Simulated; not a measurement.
# Np2S2O2, r2SCAN +U with spin-orbit coupling: a self-consistent calculation at fixed positions

Program: an electronic-structure code (development build), plane waves with its own PAW datasets. The cell matches entry 1563679 of the Crystallography Open Database, at 1.029 times its volume per atom.

## Input

Lengths are in Å, energies in eV and positions fractional. Keys for the starting density, mixing and convergence are left out.

```yaml
crystal:
  lattice:
    - [3.844805, 0.0, 0.0]
    - [0.0, 3.844805, 0.0]
    - [0.0, 0.0, 6.711955]
  atoms:
    - { symbol: Np, position: [0.25, 0.25, 0.20055], spin: 3, spin_axis: [1.0, 0.0, 0.0] }
    - { symbol: Np, position: [0.75, 0.75, 0.79945], spin: 3, spin_axis: [1.0, 0.0, 0.0] }
    - { symbol: S, position: [0.25, 0.25, 0.635] }
    - { symbol: S, position: [0.75, 0.75, 0.365] }
    - { symbol: O, position: [0.75, 0.25, 0.0] }
    - { symbol: O, position: [0.25, 0.75, 0.0] }
kpoints:
  mp_grid: { grid: [5, 5, 3], shift: [0.0, 0.0, 0.5] }
magnetization:
  noncollinear: true
  spin_orbit: true
scf:
  occupations: { method: fermi_dirac }
hamiltonian:
  pseudopotentials: { kind: paw_fr }
  xc: r2scan
  hubbard:
    projectors: all-electron-ortho-atomic
    sites: [{ species: Np, l: f, u: 6.59, j: 0.66 }]
basis:
  ecutwfc: 500
```

## Result

- Free energy: -32045.3377 eV per cell, -5340.8896 eV per atom (its zero depends on the PAW datasets)
- Energy extrapolated to zero smearing: -32045.3376 eV per cell
- Valence electrons: 54
- k-points at the start of the run: 75 (the crystal's symmetry wasn't imposed)
- Spin: spinor wavefunctions
- Total spin moment of the cell: about (5.2, 0.0, 0.0) μB

Electrons near each atom are the smooth valence density's integral over a sphere (radii in Å: Np 1.40, S 1.32, O 0.95). The spheres may overlap, only waves up to 11 Å⁻¹ are summed, and the values aren't ionic charges. The spin moments are the program's own, under a smooth weight round each atom that overlaps its neighbours', so an atom can show some of a neighbour's spin and they needn't add up to the total.

| Atom | Electrons | Spin moment (x, y, z), μB |
|---|---|---|
| Np 1 | 11.79 | 2.27, 0.00, 0.00 |
| Np 2 | 11.79 | 2.27, 0.00, 0.00 |
| S 3 | 5.48 | -0.01, 0.00, 0.00 |
| S 4 | 5.48 | -0.01, 0.00, 0.00 |
| O 5 | 5.81 | 0.12, 0.00, 0.00 |
| O 6 | 5.81 | 0.12, 0.00, 0.00 |

Eigenvalues of the Hubbard occupation matrices (spin and orbital together):

- Np 1 5f: 0.01 0.02 0.02 0.03 0.03 0.04 0.04 0.04 0.05 0.06 0.06 1.00 1.00 1.00
- Np 2 5f: 0.01 0.02 0.02 0.03 0.03 0.04 0.04 0.04 0.05 0.06 0.06 1.00 1.00 1.00

Long-wave Fourier components of the smooth valence density, as the integral over the cell of the density times exp(-iG·r), in electrons:

| h k l | d, Å | Re | Im |
|---|---|---|---|
| 0 0 1 | 6.712 | 12.0 | 0.00 |
| 0 0 2 | 3.356 | -3.12 | 0.00 |
| 0 1 1 | 3.336 | -9.12 | 0.00 |
| 0 1 -1 | 3.336 | 9.12 | 0.00 |
| 1 0 1 | 3.336 | -9.11 | -0.01 |
| 1 0 -1 | 3.336 | 9.11 | 0.01 |
| 1 1 0 | 2.719 | -6.91 | 0.00 |
| 1 -1 0 | 2.719 | 6.91 | 0.00 |
| 0 1 2 | 2.528 | -9.32 | 0.00 |
| 0 1 -2 | 2.528 | 9.32 | 0.00 |
| 1 0 2 | 2.528 | -9.33 | -0.01 |
| 1 0 -2 | 2.528 | 9.33 | 0.01 |
| 1 1 1 | 2.520 | 7.55 | 0.00 |
| 1 1 -1 | 2.520 | 7.55 | 0.00 |

This state isn't known to be the ground state. An open f shell has many self-consistent states, and a run often ends in a higher one.
